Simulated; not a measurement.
# Cu2SrSi3, PBE: a self-consistent calculation at fixed positions

Program: an electronic-structure code (development build), plane waves with its own PAW datasets. The system is an isolated atom, molecule or cluster in a periodic box.

## Input

Lengths are in Å, energies in eV and positions fractional. Keys for the starting density, mixing and convergence are left out.

```yaml
crystal:
  lattice:
    - [12.118825, 0.0, 0.0]
    - [0.0, 10.83531, 0.0]
    - [0.0, 0.0, 10.367522]
  atoms:
    - { symbol: Cu, position: [0.486269534, 0.490934735, 0.500106568] }
    - { symbol: Sr, position: [0.705259741, 0.489812308, 0.344528378] }
    - { symbol: Si, position: [0.294740259, 0.536108066, 0.557452545] }
    - { symbol: Si, position: [0.569042918, 0.329654216, 0.613399136] }
    - { symbol: Si, position: [0.600398605, 0.670345784, 0.534841697] }
    - { symbol: Cu, position: [0.670671918, 0.511564745, 0.655471622] }
kpoints:
  mp_grid: { grid: [1, 1, 1], shift: [0.0, 0.0, 0.0] }
magnetization:
  spin_polarized: false
scf:
  occupations: { method: fermi_dirac }
  lower_state_search: "off"
hamiltonian:
  pseudopotentials: { kind: paw }
  xc: pbe
basis:
  ecutwfc: 420
```

## Result

- Free energy: -18692.5662 eV per cell, -3115.4277 eV per atom (its zero depends on the PAW datasets)
- Energy extrapolated to zero smearing: -18692.4045 eV per cell
- Valence electrons: 60
- k-points at the start of the run: 1
- Spin: not polarised

Electrons near each atom are the smooth valence density's integral over a sphere (radii in Å: Cu 1.40, Sr 1.40, Si 1.40). The spheres may overlap, only waves up to 11 Å⁻¹ are summed, and the values aren't ionic charges.

| Atom | Electrons |
|---|---|
| Cu 1 | 18.53 |
| Sr 2 | 7.98 |
| Si 3 | 2.67 |
| Si 4 | 2.91 |
| Si 5 | 2.99 |
| Cu 6 | 18.39 |

Long-wave Fourier components of the smooth valence density, as its integral over the cell times exp(-iG·r), in electrons:

| h k l | d, Å | Re | Im |
|---|---|---|---|
| 1 0 0 | 12.119 | -37.7 | 23.6 |
| 0 1 0 | 10.835 | -53.0 | 0.61 |
| 0 0 1 | 10.367 | -43.8 | 12.7 |
| 1 1 0 | 8.078 | 32.4 | -20.2 |
| 1 -1 0 | 8.078 | 33.6 | -21.5 |
| 1 0 1 | 7.878 | 23.2 | -20.1 |
| 1 0 -1 | 7.878 | 37.3 | -4.00 |
| 0 1 1 | 7.491 | 38.2 | -11.6 |
| 0 1 -1 | 7.491 | 39.1 | 9.99 |
| 1 1 1 | 6.372 | -20.1 | 15.8 |
| 1 1 -1 | 6.372 | -32.0 | 4.02 |
| 1 -1 1 | 6.372 | -20.4 | 17.8 |
| 1 -1 -1 | 6.372 | -34.2 | 3.31 |
| 2 0 0 | 6.059 | 1.78 | -19.5 |

This state isn't known to be the ground state.
